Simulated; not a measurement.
# MnAuSb, PBE: a self-consistent calculation at fixed positions

Program: an electronic-structure code (development build), plane waves with its own PAW datasets. The cell matches entry 1510238 of the Crystallography Open Database, at 1.011 times its volume per atom.

## Input

Lengths are in Å, energies in eV and positions fractional. Keys for the starting density, mixing and convergence are left out.

```yaml
crystal:
  lattice:
    - [0.0, 3.198935, 3.198935]
    - [3.198935, 0.0, 3.198935]
    - [3.198935, 3.198935, 0.0]
  atoms:
    - { symbol: Mn, position: [0.5, 0.5, 0.5] }
    - { symbol: Au, position: [0.25, 0.25, 0.25] }
    - { symbol: Sb, position: [0.0, 0.0, 0.0] }
kpoints:
  mp_grid: { grid: [5, 5, 5], shift: [0.0, 0.0, 0.0] }
magnetization:
  spin_polarized: false
scf:
  occupations: { method: fermi_dirac }
  lower_state_search: "off"
hamiltonian:
  pseudopotentials: { kind: paw }
  xc: pbe
basis:
  ecutwfc: 420
```

## Result

- Free energy: -23530.2621 eV per cell, -7843.4207 eV per atom (its zero depends on the PAW datasets)
- Energy extrapolated to zero smearing: -23530.0967 eV per cell
- Valence electrons: 49
- k-points at the start of the run: 10
- Spin: not polarised

Electrons near each atom are the smooth valence density's integral over a sphere (radii in Å: Mn 1.40, Au 1.40, Sb 1.40). The spheres may overlap, only waves up to 11 Å⁻¹ are summed, and the values aren't ionic charges.

| Atom | Electrons |
|---|---|
| Mn 1 | 14.10 |
| Au 2 | 17.99 |
| Sb 3 | 13.07 |

Long-wave Fourier components of the smooth valence density, as its integral over the cell times exp(-iG·r), in electrons:

| h k l | d, Å | Re | Im |
|---|---|---|---|
| 0 1 0 | 3.694 | -1.32 | -13.6 |
| 1 0 0 | 3.694 | -1.32 | -13.6 |
| 0 0 1 | 3.694 | -1.32 | -13.6 |
| 1 1 1 | 3.694 | -1.32 | 13.6 |
| 0 1 1 | 3.199 | 7.73 | 0.00 |
| 1 0 1 | 3.199 | 7.73 | 0.00 |
| 1 1 0 | 3.199 | 7.73 | 0.00 |
| 0 1 -1 | 2.262 | 23.7 | 0.00 |
| 1 0 -1 | 2.262 | 23.7 | 0.00 |
| 1 -1 0 | 2.262 | 23.7 | 0.00 |
| 1 1 2 | 2.262 | 23.7 | 0.00 |
| 1 2 1 | 2.262 | 23.7 | 0.00 |
| 2 1 1 | 2.262 | 23.7 | 0.00 |
| 1 -1 1 | 1.929 | -1.68 | -6.51 |

This state isn't known to be the ground state.
